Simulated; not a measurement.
# Te4Se8, PBEsol: a self-consistent calculation at fixed positions

Program: an electronic-structure code (development build), plane waves with its own PAW datasets. The cell is disordered. It was generated, and needn't be a real material.

## Input

Lengths are in Å, energies in eV and positions fractional. Keys for the starting density, mixing and convergence are left out.

```yaml
crystal:
  lattice:
    - [6.311034, 0.596333, -0.404769]
    - [-1.17865, 6.347281, 1.528631]
    - [0.539088, -0.060472, 7.862936]
  atoms:
    - { symbol: Te, position: [0.154162, 0.610896, 0.134621] }
    - { symbol: Te, position: [0.146409, 0.622449, 0.538474] }
    - { symbol: Te, position: [0.835129, 0.157494, 0.269724] }
    - { symbol: Te, position: [0.70284, 0.653185, 0.347094] }
    - { symbol: Se, position: [0.434707, 0.07989, 0.06326] }
    - { symbol: Se, position: [0.385046, 0.266135, 0.366882] }
    - { symbol: Se, position: [0.405589, 0.824126, 0.798954] }
    - { symbol: Se, position: [0.822339, 0.90713, 0.979346] }
    - { symbol: Se, position: [0.687022, 0.269101, 0.650156] }
    - { symbol: Se, position: [0.055045, 0.039758, 0.620019] }
    - { symbol: Se, position: [0.699142, 0.477769, 0.946116] }
    - { symbol: Se, position: [0.093717, 0.302341, 0.883142] }
kpoints:
  mp_grid: { grid: [3, 3, 3], shift: [0.0, 0.0, 0.0] }
magnetization:
  spin_polarized: false
scf:
  occupations: { method: fermi_dirac }
  lower_state_search: "off"
hamiltonian:
  pseudopotentials: { kind: paw }
  xc: pbesol
basis:
  ecutwfc: 420
```

## Result

- Free energy: -70994.5165 eV per cell, -5916.2097 eV per atom (its zero depends on the PAW datasets)
- Energy extrapolated to zero smearing: -70994.3381 eV per cell
- Valence electrons: 192
- k-points at the start of the run: 14
- Spin: not polarised

Electrons near each atom are the smooth valence density's integral over a sphere (radii in Å: Te 1.40, Se 1.40). The spheres may overlap, only waves up to 11 Å⁻¹ are summed, and the values aren't ionic charges.

| Atom | Electrons |
|---|---|
| Te 1 | 13.84 |
| Te 2 | 13.86 |
| Te 3 | 13.88 |
| Te 4 | 13.86 |
| Se 5 | 14.65 |
| Se 6 | 14.66 |
| Se 7 | 14.64 |
| Se 8 | 14.68 |
| Se 9 | 14.65 |
| Se 10 | 14.65 |
| Se 11 | 14.64 |
| Se 12 | 14.66 |

Long-wave Fourier components of the smooth valence density, as its integral over the cell times exp(-iG·r), in electrons:

| h k l | d, Å | Re | Im |
|---|---|---|---|
| 0 0 1 | 7.703 | 14.0 | 2.96 |
| 0 1 0 | 6.450 | 2.12 | -15.7 |
| 1 0 0 | 6.317 | 4.95 | 6.43 |
| 0 1 1 | 5.559 | 5.72 | 13.8 |
| 1 0 1 | 4.947 | 0.68 | 14.0 |
| 1 0 -1 | 4.824 | -11.3 | 1.77 |
| 1 -1 0 | 4.769 | -8.98 | -1.90 |
| 0 1 -1 | 4.498 | 6.48 | -2.59 |
| 1 -1 -1 | 4.330 | -0.23 | 16.9 |
| 1 1 0 | 4.295 | 5.23 | 3.33 |
| 1 1 1 | 4.033 | 5.64 | 8.86 |
| 0 0 2 | 3.851 | 10.9 | 6.67 |
| 1 -1 1 | 3.827 | -11.6 | -0.96 |
| 0 1 2 | 3.666 | -3.09 | -9.84 |

This state isn't known to be the ground state.
